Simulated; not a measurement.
# MnTi7O16, PBEsol +U: a self-consistent calculation at fixed positions

Program: an electronic-structure code (development build), plane waves with its own PAW datasets. The cell is a crystal's, with a point defect. It was generated, and needn't be a real material.

## Input

Lengths are in Å, energies in eV and positions fractional. Keys for the starting density, mixing and convergence are left out.

```yaml
crystal:
  lattice:
    - [4.64898699, 4.64898699, 0.0]
    - [-4.64898699, 4.64898699, 0.0]
    - [0.0, 0.0, 5.99719321]
  atoms:
    - { symbol: Mn, position: [0.0, 0.0, 0.0], spin: 5.0 }
    - { symbol: Ti, position: [0.0, 0.0, 0.5] }
    - { symbol: Ti, position: [0.5, 0.5, 0.0] }
    - { symbol: Ti, position: [0.5, 0.5, 0.5] }
    - { symbol: Ti, position: [0.5, 0.0, 0.25] }
    - { symbol: Ti, position: [0.5, 0.0, 0.75] }
    - { symbol: Ti, position: [0.0, 0.5, 0.25] }
    - { symbol: Ti, position: [0.0, 0.5, 0.75] }
    - { symbol: O, position: [0.304, 0.0, 0.0] }
    - { symbol: O, position: [0.304, 0.0, 0.5] }
    - { symbol: O, position: [0.804, 0.5, 0.0] }
    - { symbol: O, position: [0.804, 0.5, 0.5] }
    - { symbol: O, position: [0.696, 0.0, 0.0] }
    - { symbol: O, position: [0.696, 0.0, 0.5] }
    - { symbol: O, position: [0.196, 0.5, 0.0] }
    - { symbol: O, position: [0.196, 0.5, 0.5] }
    - { symbol: O, position: [0.5, 0.696, 0.25] }
    - { symbol: O, position: [0.5, 0.696, 0.75] }
    - { symbol: O, position: [0.0, 0.196, 0.25] }
    - { symbol: O, position: [0.0, 0.196, 0.75] }
    - { symbol: O, position: [0.5, 0.304, 0.25] }
    - { symbol: O, position: [0.5, 0.304, 0.75] }
    - { symbol: O, position: [0.0, 0.804, 0.25] }
    - { symbol: O, position: [0.0, 0.804, 0.75] }
kpoints:
  mp_grid: { grid: [3, 3, 3], shift: [0.5, 0.5, 0.5] }
magnetization:
  spin_polarized: true
scf:
  occupations: { method: fermi_dirac, width: 0.0353 }
hamiltonian:
  pseudopotentials: { kind: paw }
  xc: pbesol
  hubbard:
    projectors: all-electron-ortho-atomic
    sites: [{ species: Mn, l: d, u_eff: 2.46 }]
basis:
  ecutwfc: 420
total_charge: -2
```

## Result

- Free energy: -30166.9139 eV per cell, -1256.9547 eV per atom (its zero depends on the PAW datasets)
- Energy extrapolated to zero smearing: -30166.8975 eV per cell
- Valence electrons: 197
- k-points at the start of the run: 8
- Spin: collinear
- Total spin moment of the cell: about 4.9 μB

Electrons near each atom are the smooth valence density's integral over a sphere (radii in Å: Mn 1.40, Ti 1.40, O 0.95). The spheres may overlap, only waves up to 11 Å⁻¹ are summed, and the values aren't ionic charges. The spin moments are the program's own, from other spheres that don't overlap.

| Atom | Electrons | Spin moment, μB |
|---|---|---|
| Mn 1 | 15.14 | 3.44 |
| Ti 2 | 11.82 | 0.07 |
| Ti 3 | 11.83 | 0.10 |
| Ti 4 | 11.84 | 0.11 |
| Ti 5 | 11.84 | 0.11 |
| Ti 6 | 11.84 | 0.11 |
| Ti 7 | 11.84 | 0.12 |
| Ti 8 | 11.84 | 0.12 |
| O 9 | 5.72 | -0.01 |
| O 10 | 5.75 | 0.00 |
| O 11 | 5.74 | -0.01 |
| O 12 | 5.74 | 0.00 |
| O 13 | 5.72 | -0.01 |
| O 14 | 5.75 | 0.00 |
| O 15 | 5.74 | -0.01 |
| O 16 | 5.74 | 0.00 |
| O 17 | 5.74 | -0.01 |
| O 18 | 5.74 | -0.01 |
| O 19 | 5.73 | -0.01 |
| O 20 | 5.73 | -0.01 |
| O 21 | 5.74 | -0.01 |
| O 22 | 5.74 | -0.01 |
| O 23 | 5.73 | -0.01 |
| O 24 | 5.73 | -0.01 |

Eigenvalues of the Hubbard occupation matrices (spin up; spin down):

- Mn 1 3d: 0.72 0.83 0.99 0.99 0.99; 0.07 0.07 0.08 0.19 0.21

Long-wave Fourier components of the smooth valence density, as its integral over the cell times exp(-iG·r), in electrons:

| h k l | d, Å | Re | Im |
|---|---|---|---|
| 0 1 0 | 6.575 | 3.19 | 0.00 |
| 1 0 0 | 6.575 | 3.20 | 0.00 |
| 0 0 1 | 5.997 | 3.16 | 0.00 |
| 1 1 0 | 4.649 | 3.14 | 0.00 |
| 1 -1 0 | 4.649 | 3.14 | 0.00 |
| 0 1 1 | 4.431 | 3.21 | 0.00 |
| 0 1 -1 | 4.431 | 3.21 | 0.00 |
| 1 0 1 | 4.431 | 3.14 | 0.00 |
| 1 0 -1 | 4.431 | 3.14 | 0.00 |
| 1 1 1 | 3.674 | 3.13 | 0.00 |
| 1 1 -1 | 3.674 | 3.13 | 0.00 |
| 1 -1 1 | 3.674 | 3.13 | 0.00 |
| 1 -1 -1 | 3.674 | 3.13 | 0.00 |
| 0 2 0 | 3.287 | 72.4 | 0.00 |

This state isn't known to be the ground state.
